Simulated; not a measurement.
# C8Sc6Ir2, a composed functional: a self-consistent calculation at fixed positions

Program: an electronic-structure code (development build), plane waves with its own PAW datasets. The cell is strained, with displaced atoms. It was generated, and needn't be a real material.

## Input

Lengths are in Å, energies in eV and positions fractional. Keys for the starting density, mixing and convergence are left out.

```yaml
crystal:
  lattice:
    - [5.65326, 0.09308, 0.056237]
    - [2.724891, -5.893191, 0.082521]
    - [1.442215, 0.072634, -5.502219]
  atoms:
    - { symbol: C, position: [0.310654, 0.257637, 0.896875] }
    - { symbol: C, position: [0.449738, 0.259898, 0.079622] }
    - { symbol: C, position: [0.672471, 0.737357, 0.118244] }
    - { symbol: C, position: [0.531826, 0.751388, 0.87444] }
    - { symbol: C, position: [0.033091, 0.76506, 0.435245] }
    - { symbol: C, position: [0.184214, 0.75619, 0.573641] }
    - { symbol: C, position: [0.958155, 0.25893, 0.586714] }
    - { symbol: C, position: [0.792715, 0.276483, 0.425089] }
    - { symbol: Sc, position: [0.157484, 0.610575, 0.965677] }
    - { symbol: Sc, position: [0.811112, 0.350913, 0.007173] }
    - { symbol: Sc, position: [0.292141, 0.352713, 0.488701] }
    - { symbol: Sc, position: [0.667449, 0.618016, 0.50064] }
    - { symbol: Sc, position: [0.766275, 0.9912, 0.787482] }
    - { symbol: Sc, position: [0.21713, 0.007441, 0.233623] }
    - { symbol: Ir, position: [0.263184, 0.982094, 0.732859] }
    - { symbol: Ir, position: [0.727687, 0.983533, 0.285089] }
kpoints:
  mp_grid: { grid: [4, 3, 3], shift: [0.0, 0.5, 0.5] }
magnetization:
  spin_polarized: false
scf:
  occupations: { method: gaussian, width: 0.0262 }
  lower_state_search: "off"
hamiltonian:
  pseudopotentials: { kind: paw }
  xc: { exchange: { slater: 0.72, rpw86: 0.28 }, correlation: pbe }
basis:
  ecutwfc: 420
```

## Result

- Free energy: -37890.6656 eV per cell, -2368.1666 eV per atom (its zero depends on the PAW datasets)
- Energy extrapolated to zero smearing: -37890.6646 eV per cell
- Valence electrons: 132
- k-points at the start of the run: 19
- Spin: not polarised

Electrons near each atom are the smooth valence density's integral over a sphere (radii in Å: C 1.06, Sc 1.40, Ir 1.40). The spheres may overlap, only waves up to 11 Å⁻¹ are summed, and the values aren't ionic charges.

| Atom | Electrons |
|---|---|
| C 1 | 4.10 |
| C 2 | 4.08 |
| C 3 | 3.82 |
| C 4 | 3.91 |
| C 5 | 4.42 |
| C 6 | 4.51 |
| C 7 | 4.18 |
| C 8 | 4.10 |
| Sc 9 | 9.91 |
| Sc 10 | 9.87 |
| Sc 11 | 10.01 |
| Sc 12 | 10.20 |
| Sc 13 | 10.07 |
| Sc 14 | 10.00 |
| Ir 15 | 16.63 |
| Ir 16 | 16.37 |

Long-wave Fourier components of the smooth valence density, as its integral over the cell times exp(-iG·r), in electrons:

| h k l | d, Å | Re | Im |
|---|---|---|---|
| 0 1 0 | 5.936 | 21.6 | 0.55 |
| 0 0 1 | 5.516 | -3.37 | 1.92 |
| 1 0 0 | 5.030 | 0.46 | -0.11 |
| 1 1 0 | 4.924 | -2.39 | -1.43 |
| 1 0 1 | 4.236 | 16.0 | 1.30 |
| 1 1 1 | 4.132 | 11.9 | 5.29 |
| 0 1 -1 | 4.078 | 0.82 | -1.28 |
| 0 1 1 | 4.004 | -4.00 | -2.23 |
| 1 0 -1 | 3.351 | -12.2 | -0.38 |
| 1 1 -1 | 3.340 | -7.88 | -0.09 |
| 1 -1 0 | 3.252 | 0.46 | 0.40 |
| 1 2 0 | 3.167 | -0.06 | 0.53 |
| 1 -1 1 | 3.020 | -10.5 | -3.73 |
| 0 2 0 | 2.968 | 11.8 | 5.81 |

This state isn't known to be the ground state.
